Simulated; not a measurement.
# GdCuGa3, r2SCAN with spin-orbit coupling: a self-consistent calculation at fixed positions

Program: an electronic-structure code (development build), plane waves with its own PAW datasets. The cell is strained, with displaced atoms. It was generated, and needn't be a real material.

## Input

Lengths are in Å, energies in eV and positions fractional. Keys for the starting density, mixing and convergence are left out.

```yaml
crystal:
  lattice:
    - [0.023835, 4.173373, 0.001384]
    - [4.277473, 0.023835, -0.021579]
    - [2.178244, 2.096834, -5.341049]
  atoms:
    - { symbol: Gd, position: [0.145888, 0.102809, 0.802101], spin: 7, spin_axis: [0.00571, 0.99998, 0.00033] }
    - { symbol: Cu, position: [0.548061, 0.555044, 0.983338], spin: 1, spin_axis: [0.00571, 0.99998, 0.00033] }
    - { symbol: Ga, position: [0.857231, 0.327587, 0.259049] }
    - { symbol: Ga, position: [0.289677, 0.912215, 0.289786] }
    - { symbol: Ga, position: [0.750753, 0.702637, 0.532468] }
kpoints:
  mp_grid: { grid: [5, 5, 4], shift: [0.0, 0.5, 0.5] }
magnetization:
  noncollinear: true
  spin_orbit: true
scf:
  occupations: { method: fermi_dirac, width: 0.0305 }
hamiltonian:
  pseudopotentials: { kind: paw_fr }
  xc: r2scan
basis:
  ecutwfc: 500
```

## Result

- Free energy: -27321.8164 eV per cell, -5464.3633 eV per atom (its zero depends on the PAW datasets)
- Energy extrapolated to zero smearing: -27321.8138 eV per cell
- Valence electrons: 76
- k-points at the start of the run: 100
- Spin: spinor wavefunctions
- Total spin moment of the cell: about (0.0, 7.2, 0.0) μB

Electrons near each atom are the smooth valence density's integral over a sphere (radii in Å: Gd 1.40, Cu 1.40, Ga 1.40). The spheres may overlap, only waves up to 11 Å⁻¹ are summed, and the values aren't ionic charges. The spin moments are the program's own, under a smooth weight round each atom that overlaps its neighbours', so an atom can show some of a neighbour's spin and they needn't add up to the total.

| Atom | Electrons | Spin moment (x, y, z), μB |
|---|---|---|
| Gd 1 | 15.61 | 0.04, 6.77, 0.00 |
| Cu 2 | 18.64 | 0.00, 0.00, 0.00 |
| Ga 3 | 12.21 | 0.00, -0.01, 0.00 |
| Ga 4 | 12.27 | 0.00, -0.01, 0.00 |
| Ga 5 | 12.39 | 0.00, -0.02, 0.00 |

Long-wave Fourier components of the smooth valence density, as its integral over the cell times exp(-iG·r), in electrons:

| h k l | d, Å | Re | Im |
|---|---|---|---|
| 0 0 1 | 5.331 | 7.38 | -4.41 |
| 0 1 1 | 3.984 | -10.1 | -3.93 |
| 0 1 0 | 3.956 | -4.25 | 4.14 |
| 1 0 0 | 3.887 | -3.88 | 3.25 |
| 1 0 1 | 3.885 | -7.48 | -4.89 |
| 1 1 1 | 3.004 | 13.6 | -13.7 |
| 1 -1 0 | 2.970 | 17.5 | -9.46 |
| 0 1 2 | 2.747 | -19.2 | 26.4 |
| 0 1 -1 | 2.720 | -9.66 | -8.08 |
| 1 0 -1 | 2.707 | -14.7 | -5.75 |
| 1 0 2 | 2.705 | -10.6 | 18.8 |
| 0 0 2 | 2.665 | -1.91 | 10.2 |
| 1 1 2 | 2.624 | 8.59 | 18.7 |
| 1 1 0 | 2.610 | 8.71 | -35.4 |

This state isn't known to be the ground state.
